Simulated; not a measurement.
# Se6Au6, a composed functional: a self-consistent calculation at fixed positions

Program: an electronic-structure code (development build), plane waves with its own PAW datasets. The cell is a slab in vacuum. It was generated, and needn't be a real material.

## Input

Lengths are in Å, energies in eV and positions fractional. Keys for the starting density, mixing and convergence are left out.

```yaml
crystal:
  lattice:
    - [6.037805, 0.0, 0.0]
    - [1.133168, -4.158763, 0.0]
    - [0.0, 0.0, 21.04669]
  atoms:
    - { symbol: Se, position: [0.301859, 0.15115, 0.080471] }
    - { symbol: Se, position: [0.368424, 0.663946, 0.244499] }
    - { symbol: Se, position: [0.384555, 0.275012, 0.388075] }
    - { symbol: Se, position: [0.763617, 0.630831, 0.030573] }
    - { symbol: Se, position: [0.791251, 0.171864, 0.196945] }
    - { symbol: Se, position: [0.852339, 0.778372, 0.345186] }
    - { symbol: Au, position: [0.559225, 0.687031, 0.132603] }
    - { symbol: Au, position: [0.647619, 0.222311, 0.294915] }
    - { symbol: Au, position: [0.656899, 0.845121, 0.447972] }
    - { symbol: Au, position: [0.070971, 0.886048, 0.061024] }
    - { symbol: Au, position: [0.103657, 0.439992, 0.215768] }
    - { symbol: Au, position: [0.155969, 0.99139, 0.366428] }
kpoints:
  mp_grid: { grid: [3, 4, 1], shift: [0.5, 0.5, 0.0] }
magnetization:
  spin_polarized: false
scf:
  occupations: { method: fermi_dirac }
  lower_state_search: "off"
hamiltonian:
  pseudopotentials: { kind: paw }
  xc:
    exchange: { pbe: { weight: 1.0, kappa: 0.642, mu: 0.1541 } }
    correlation: pbe
basis:
  ecutwfc: 420
```

## Result

- Free energy: -110828.1813 eV per cell, -9235.6818 eV per atom (its zero depends on the PAW datasets)
- Energy extrapolated to zero smearing: -110828.0884 eV per cell
- Valence electrons: 210
- k-points at the start of the run: 6
- Spin: not polarised

Electrons near each atom are the smooth valence density's integral over a sphere (radii in Å: Se 1.40, Au 1.40). The spheres may overlap, only waves up to 11 Å⁻¹ are summed, and the values aren't ionic charges.

| Atom | Electrons |
|---|---|
| Se 1 | 15.54 |
| Se 2 | 15.46 |
| Se 3 | 15.55 |
| Se 4 | 14.93 |
| Se 5 | 15.29 |
| Se 6 | 15.50 |
| Au 7 | 17.94 |
| Au 8 | 18.37 |
| Au 9 | 17.81 |
| Au 10 | 18.20 |
| Au 11 | 18.07 |
| Au 12 | 18.25 |

Long-wave Fourier components of the smooth valence density, as the integral over the cell of the density times exp(-iG·r), in electrons:

| h k l | d, Å | Re | Im |
|---|---|---|---|
| 0 0 1 | 21.047 | 12.7 | -142 |
| 0 0 2 | 10.523 | -16.1 | 0.72 |
| 0 0 3 | 7.016 | 21.3 | -41.3 |
| 1 0 0 | 5.825 | -8.54 | 7.95 |
| 1 0 1 | 5.614 | 13.6 | 1.34 |
| 1 0 -1 | 5.614 | 11.9 | -11.5 |
| 0 0 4 | 5.262 | -11.7 | -14.8 |
| 1 0 2 | 5.097 | -3.49 | 1.56 |
| 1 0 -2 | 5.097 | 5.25 | 7.27 |
| 1 0 3 | 4.482 | 7.84 | 1.68 |
| 1 0 -3 | 4.482 | 23.5 | -8.09 |
| 0 0 5 | 4.209 | 16.1 | -24.5 |
| 0 1 0 | 4.159 | 15.6 | 14.7 |
| 0 1 1 | 4.080 | -16.2 | 3.85 |

This state isn't known to be the ground state.
